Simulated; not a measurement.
# SnTbPd2, a composed functional: a self-consistent calculation at fixed positions

Program: an electronic-structure code (development build), plane waves with its own PAW datasets. The cell is a crystal's, with a point defect. It was generated, and needn't be a real material.

## Input

Lengths are in Å, energies in eV and positions fractional. Keys for the starting density, mixing and convergence are left out.

```yaml
crystal:
  lattice:
    - [0.032184, 3.349475, 3.434686]
    - [3.395421, -0.002051, 3.468921]
    - [3.376546, 3.364836, 0.016824]
  atoms:
    - { symbol: Sn, position: [0.499414, 0.485896, 0.496402] }
    - { symbol: Tb, position: [0.990884, 0.987519, 0.006817] }
    - { symbol: Pd, position: [0.241848, 0.268095, 0.225875] }
    - { symbol: Pd, position: [0.760218, 0.757015, 0.746959] }
kpoints:
  mp_grid: { grid: [5, 5, 5], shift: [0.5, 0.0, 0.5] }
magnetization:
  spin_polarized: false
scf:
  occupations: { method: fermi_dirac }
  lower_state_search: "off"
hamiltonian:
  pseudopotentials: { kind: paw }
  xc:
    exchange: { pbe: { weight: 1.0, kappa: 1.231, mu: 0.1776 } }
    correlation: lyp
basis:
  ecutwfc: 420
```

## Result

- Free energy: -29758.8596 eV per cell, -7439.7149 eV per atom (its zero depends on the PAW datasets)
- Energy extrapolated to zero smearing: -29758.4592 eV per cell
- Valence electrons: 69
- k-points at the start of the run: 63
- Spin: not polarised

Electrons near each atom are the smooth valence density's integral over a sphere (radii in Å: Sn 1.40, Tb 1.40, Pd 1.40). The spheres may overlap, only waves up to 11 Å⁻¹ are summed, and the values aren't ionic charges.

| Atom | Electrons |
|---|---|
| Sn 1 | 12.32 |
| Tb 2 | 17.00 |
| Pd 3 | 17.34 |
| Pd 4 | 17.34 |

Long-wave Fourier components of the smooth valence density, as its integral over the cell times exp(-iG·r), in electrons:

| h k l | d, Å | Re | Im |
|---|---|---|---|
| 0 1 0 | 3.935 | 2.97 | 0.29 |
| 1 1 1 | 3.932 | 1.46 | 0.15 |
| 0 0 1 | 3.907 | 5.74 | -0.67 |
| 1 0 0 | 3.883 | 5.49 | 0.74 |
| 1 1 0 | 3.443 | -3.90 | 4.80 |
| 0 1 1 | 3.370 | -3.87 | 1.29 |
| 1 0 1 | 3.358 | -3.55 | -1.57 |
| 1 2 1 | 2.426 | 34.9 | 1.45 |
| 0 1 -1 | 2.410 | 34.6 | -1.51 |
| 2 1 1 | 2.398 | 34.5 | 2.06 |
| 1 0 -1 | 2.390 | 34.6 | -0.90 |
| 1 1 2 | 2.383 | 34.2 | 2.93 |
| 1 -1 0 | 2.374 | 34.3 | 0.60 |
| 1 2 0 | 2.078 | 2.71 | 0.70 |

This state isn't known to be the ground state.
